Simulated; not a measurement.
# CClH3, r2SCAN: a self-consistent calculation at fixed positions

Program: an electronic-structure code (development build), plane waves with its own PAW datasets. The system is an isolated atom, molecule or cluster in a periodic box.

## Input

Lengths are in Å, energies in eV and positions fractional. Keys for the starting density, mixing and convergence are left out.

```yaml
crystal:
  lattice:
    - [13.569684, 0.0, 0.0]
    - [0.0, 13.028641, 0.0]
    - [0.0, 0.0, 13.081942]
  atoms:
    - { symbol: C, position: [0.476268929, 0.494428154, 0.489128448] }
    - { symbol: Cl, position: [0.584564458, 0.495968798, 0.569075534] }
    - { symbol: H, position: [0.467974222, 0.567312575, 0.452383647] }
    - { symbol: H, position: [0.415435542, 0.472358715, 0.536366157] }
    - { symbol: H, position: [0.487271847, 0.432687425, 0.430924466] }
kpoints:
  mp_grid: { grid: [1, 1, 1], shift: [0.0, 0.0, 0.0] }
magnetization:
  spin_polarized: false
scf:
  occupations: { method: gaussian, width: 0.0274 }
  lower_state_search: "off"
hamiltonian:
  pseudopotentials: { kind: paw }
  xc: r2scan
basis:
  ecutwfc: 500
```

## Result

- Free energy: -1384.2396 eV per cell, -276.8479 eV per atom (its zero depends on the PAW datasets)
- Energy extrapolated to zero smearing: -1384.2396 eV per cell
- Valence electrons: 14
- k-points at the start of the run: 1
- Spin: not polarised

Electrons near each atom are the smooth valence density's integral over a sphere (radii in Å: C 1.06, Cl 1.28, H 0.66). The spheres may overlap, only waves up to 11 Å⁻¹ are summed, and the values aren't ionic charges.

| Atom | Electrons |
|---|---|
| C 1 | 4.47 |
| Cl 2 | 6.33 |
| H 3 | 0.90 |
| H 4 | 0.90 |
| H 5 | 0.85 |

Long-wave Fourier components of the smooth valence density, as its integral over the cell times exp(-iG·r), in electrons:

| h k l | d, Å | Re | Im |
|---|---|---|---|
| 1 0 0 | 13.570 | -12.4 | 2.22 |
| 0 0 1 | 13.082 | -12.7 | 2.19 |
| 0 1 0 | 13.029 | -13.4 | -0.47 |
| 1 0 1 | 9.418 | 9.92 | -3.55 |
| 1 0 -1 | 9.418 | 12.8 | -0.12 |
| 1 1 0 | 9.398 | 11.9 | -1.71 |
| 1 -1 0 | 9.398 | 11.8 | -2.55 |
| 0 1 1 | 9.231 | 12.2 | -1.72 |
| 0 1 -1 | 9.231 | 12.1 | 2.56 |
| 1 1 1 | 7.633 | -9.52 | 3.09 |
| 1 1 -1 | 7.633 | -12.2 | -0.30 |
| 1 -1 1 | 7.633 | -9.41 | 3.80 |
| 1 -1 -1 | 7.633 | -12.2 | 0.47 |
| 2 0 0 | 6.785 | 8.53 | -3.15 |

This state isn't known to be the ground state.
